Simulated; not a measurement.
# K3F3, a composed functional: a self-consistent calculation at fixed positions

Program: an electronic-structure code (development build), plane waves with its own PAW datasets. The cell is a slab in vacuum. It was generated, and needn't be a real material.

## Input

Lengths are in Å, energies in eV and positions fractional. Keys for the starting density, mixing and convergence are left out.

```yaml
crystal:
  lattice:
    - [3.758837, 0.0, 0.0]
    - [-1.860906, 6.289571, 0.0]
    - [0.0, 0.0, 15.670717]
  atoms:
    - { symbol: K, position: [0.782073, 0.376296, 0.089921] }
    - { symbol: K, position: [0.499381, 0.771872, 0.184628] }
    - { symbol: K, position: [0.238656, 0.239002, 0.300801] }
    - { symbol: F, position: [0.507924, 0.592331, 0.019676] }
    - { symbol: F, position: [0.224081, 0.065945, 0.126924] }
    - { symbol: F, position: [0.865217, 0.490622, 0.250698] }
kpoints:
  mp_grid: { grid: [5, 3, 1], shift: [0.5, 0.5, 0.0] }
magnetization:
  spin_polarized: false
scf:
  occupations: { method: fermi_dirac }
  lower_state_search: "off"
hamiltonian:
  pseudopotentials: { kind: paw }
  xc: { exchange: { pbe: 0.33, b88: 0.67 }, correlation: pbe }
basis:
  ecutwfc: 420
```

## Result

- Free energy: -7055.3365 eV per cell, -1175.8894 eV per atom (its zero depends on the PAW datasets)
- Energy extrapolated to zero smearing: -7055.3116 eV per cell
- Valence electrons: 48
- k-points at the start of the run: 8
- Spin: not polarised

Electrons near each atom are the smooth valence density's integral over a sphere (radii in Å: K 1.40, F 0.96). The spheres may overlap, only waves up to 11 Å⁻¹ are summed, and the values aren't ionic charges.

| Atom | Electrons |
|---|---|
| K 1 | 7.93 |
| K 2 | 7.83 |
| K 3 | 7.83 |
| F 4 | 6.64 |
| F 5 | 6.65 |
| F 6 | 6.68 |

Long-wave Fourier components of the smooth valence density, as its integral over the cell times exp(-iG·r), in electrons:

| h k l | d, Å | Re | Im |
|---|---|---|---|
| 0 0 1 | 15.671 | 20.3 | -33.6 |
| 0 0 2 | 7.835 | -8.67 | -17.0 |
| 0 1 0 | 6.290 | -10.3 | -4.60 |
| 0 1 1 | 5.837 | -10.4 | 7.17 |
| 0 1 -1 | 5.837 | -0.46 | -1.84 |
| 0 0 3 | 5.224 | -0.36 | -0.82 |
| 0 1 2 | 4.905 | 0.81 | 2.04 |
| 0 1 -2 | 4.905 | -4.83 | 3.74 |
| 0 1 3 | 4.018 | -12.3 | -8.57 |
| 0 1 -3 | 4.018 | -6.30 | -1.82 |
| 0 0 4 | 3.918 | 2.94 | -7.29 |
| 1 0 0 | 3.604 | -5.27 | -1.27 |
| 1 -1 0 | 3.599 | 4.45 | -3.86 |
| 1 0 1 | 3.513 | -8.89 | 2.94 |

This state isn't known to be the ground state.
